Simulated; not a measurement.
# Al2S8P2, r2SCAN: a self-consistent calculation at fixed positions

Program: an electronic-structure code (development build), plane waves with its own PAW datasets. The cell is strained, with displaced atoms. It was generated, and needn't be a real material.

## Input

Lengths are in Å, energies in eV and positions fractional. Keys for the starting density, mixing and convergence are left out.

```yaml
crystal:
  lattice:
    - [5.548802, -0.065522, -0.103709]
    - [-0.066222, 5.598924, 0.044614]
    - [-0.167303, 0.071209, 9.106584]
  atoms:
    - { symbol: Al, position: [0.536202, 0.009324, 0.492136] }
    - { symbol: S, position: [0.195662, 0.278394, 0.111931] }
    - { symbol: S, position: [0.846561, 0.740043, 0.110948] }
    - { symbol: S, position: [0.188936, 0.736875, 0.865718] }
    - { symbol: S, position: [0.808152, 0.246614, 0.880787] }
    - { symbol: Al, position: [0.964351, 0.96743, 0.986922] }
    - { symbol: S, position: [0.715353, 0.813725, 0.635259] }
    - { symbol: S, position: [0.258414, 0.213937, 0.630987] }
    - { symbol: S, position: [0.732666, 0.194475, 0.377557] }
    - { symbol: S, position: [0.244826, 0.780307, 0.359246] }
    - { symbol: P, position: [0.97703, 0.454966, 0.992065] }
    - { symbol: P, position: [0.991344, 0.002455, 0.507169] }
kpoints:
  mp_grid: { grid: [3, 3, 2], shift: [0.5, 0.0, 0.0] }
magnetization:
  spin_polarized: false
scf:
  occupations: { method: fermi_dirac }
  lower_state_search: "off"
hamiltonian:
  pseudopotentials: { kind: paw }
  xc: r2scan
basis:
  ecutwfc: 500
```

## Result

- Free energy: -9845.8678 eV per cell, -820.4890 eV per atom (its zero depends on the PAW datasets)
- Energy extrapolated to zero smearing: -9845.8673 eV per cell
- Valence electrons: 64
- k-points at the start of the run: 10
- Spin: not polarised

Electrons near each atom are the smooth valence density's integral over a sphere (radii in Å: Al 1.40, S 1.32, P 1.39). The spheres may overlap, only waves up to 11 Å⁻¹ are summed, and the values aren't ionic charges.

| Atom | Electrons |
|---|---|
| Al 1 | 3.66 |
| S 2 | 5.66 |
| S 3 | 5.77 |
| S 4 | 5.42 |
| S 5 | 5.98 |
| Al 6 | 3.61 |
| S 7 | 5.53 |
| S 8 | 5.33 |
| S 9 | 5.68 |
| S 10 | 5.21 |
| P 11 | 6.11 |
| P 12 | 4.85 |

Long-wave Fourier components of the smooth valence density, as the integral over the cell of the density times exp(-iG·r), in electrons:

| h k l | d, Å | Re | Im |
|---|---|---|---|
| 0 0 1 | 9.101 | 1.30 | 1.33 |
| 0 1 0 | 5.597 | 7.60 | -0.59 |
| 1 0 0 | 5.545 | 13.2 | 0.61 |
| 1 0 -1 | 4.814 | 9.69 | 0.32 |
| 0 1 1 | 4.800 | -10.2 | 0.66 |
| 0 1 -1 | 4.736 | -10.7 | -0.93 |
| 1 0 1 | 4.660 | 8.54 | -0.52 |
| 0 0 2 | 4.551 | 8.71 | 0.42 |
| 1 -1 0 | 3.986 | -1.62 | 1.89 |
| 1 1 0 | 3.894 | -0.28 | 2.62 |
| 1 -1 -1 | 3.702 | -1.17 | -2.11 |
| 1 -1 1 | 3.602 | -3.45 | 0.30 |
| 1 1 -1 | 3.600 | -3.78 | 0.38 |
| 1 0 -2 | 3.583 | 5.36 | 1.88 |

This state isn't known to be the ground state.
